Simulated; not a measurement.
# SnNbRh, a composed functional: a self-consistent calculation at fixed positions

Program: an electronic-structure code (development build), plane waves with its own PAW datasets. The cell is strained, with displaced atoms. It was generated, and needn't be a real material.

## Input

Lengths are in Å, energies in eV and positions fractional. Keys for the starting density, mixing and convergence are left out.

```yaml
crystal:
  lattice:
    - [-0.027698, 3.07103, 3.287361]
    - [3.030677, 0.020535, 3.239129]
    - [3.112311, 3.104432, -0.0611]
  atoms:
    - { symbol: Sn, position: [0.207915, 0.295663, 0.263371] }
    - { symbol: Nb, position: [0.982233, 0.012994, 0.985854] }
    - { symbol: Rh, position: [0.525487, 0.476676, 0.502916] }
kpoints:
  mp_grid: { grid: [5, 5, 5], shift: [0.5, 0.0, 0.5] }
magnetization:
  spin_polarized: false
scf:
  occupations: { method: fermi_dirac }
  lower_state_search: "off"
hamiltonian:
  pseudopotentials: { kind: paw }
  xc:
    exchange: { pbe: { weight: 1.0, kappa: 1.033, mu: 0.2773 } }
    correlation: pbe
basis:
  ecutwfc: 420
```

## Result

- Free energy: -17118.9746 eV per cell, -5706.3249 eV per atom (its zero depends on the PAW datasets)
- Energy extrapolated to zero smearing: -17118.9208 eV per cell
- Valence electrons: 44
- k-points at the start of the run: 63
- Spin: not polarised

Electrons near each atom are the smooth valence density's integral over a sphere (radii in Å: Sn 1.40, Nb 1.40, Rh 1.40). The spheres may overlap, only waves up to 11 Å⁻¹ are summed, and the values aren't ionic charges.

| Atom | Electrons |
|---|---|
| Sn 1 | 12.74 |
| Nb 2 | 11.24 |
| Rh 3 | 16.23 |

Long-wave Fourier components of the smooth valence density, as the integral over the cell of the density times exp(-iG·r), in electrons:

| h k l | d, Å | Re | Im |
|---|---|---|---|
| 0 0 1 | 3.702 | -5.08 | -8.56 |
| 1 0 0 | 3.647 | -1.64 | -6.21 |
| 1 1 1 | 3.611 | -3.26 | 10.7 |
| 0 1 0 | 3.576 | -6.77 | -11.4 |
| 1 1 0 | 3.292 | 10.1 | 0.27 |
| 0 1 1 | 3.084 | 9.97 | 4.54 |
| 1 0 1 | 3.077 | 9.29 | -2.09 |
| 1 0 -1 | 2.290 | 18.5 | 1.07 |
| 0 1 -1 | 2.252 | 18.2 | -0.71 |
| 2 1 1 | 2.244 | 18.2 | 0.50 |
| 1 2 1 | 2.213 | 17.6 | -1.23 |
| 1 1 2 | 2.197 | 17.7 | -0.58 |
| 1 -1 0 | 2.159 | 16.2 | 1.58 |
| 1 1 -1 | 1.985 | -2.60 | -5.31 |

This state isn't known to be the ground state.
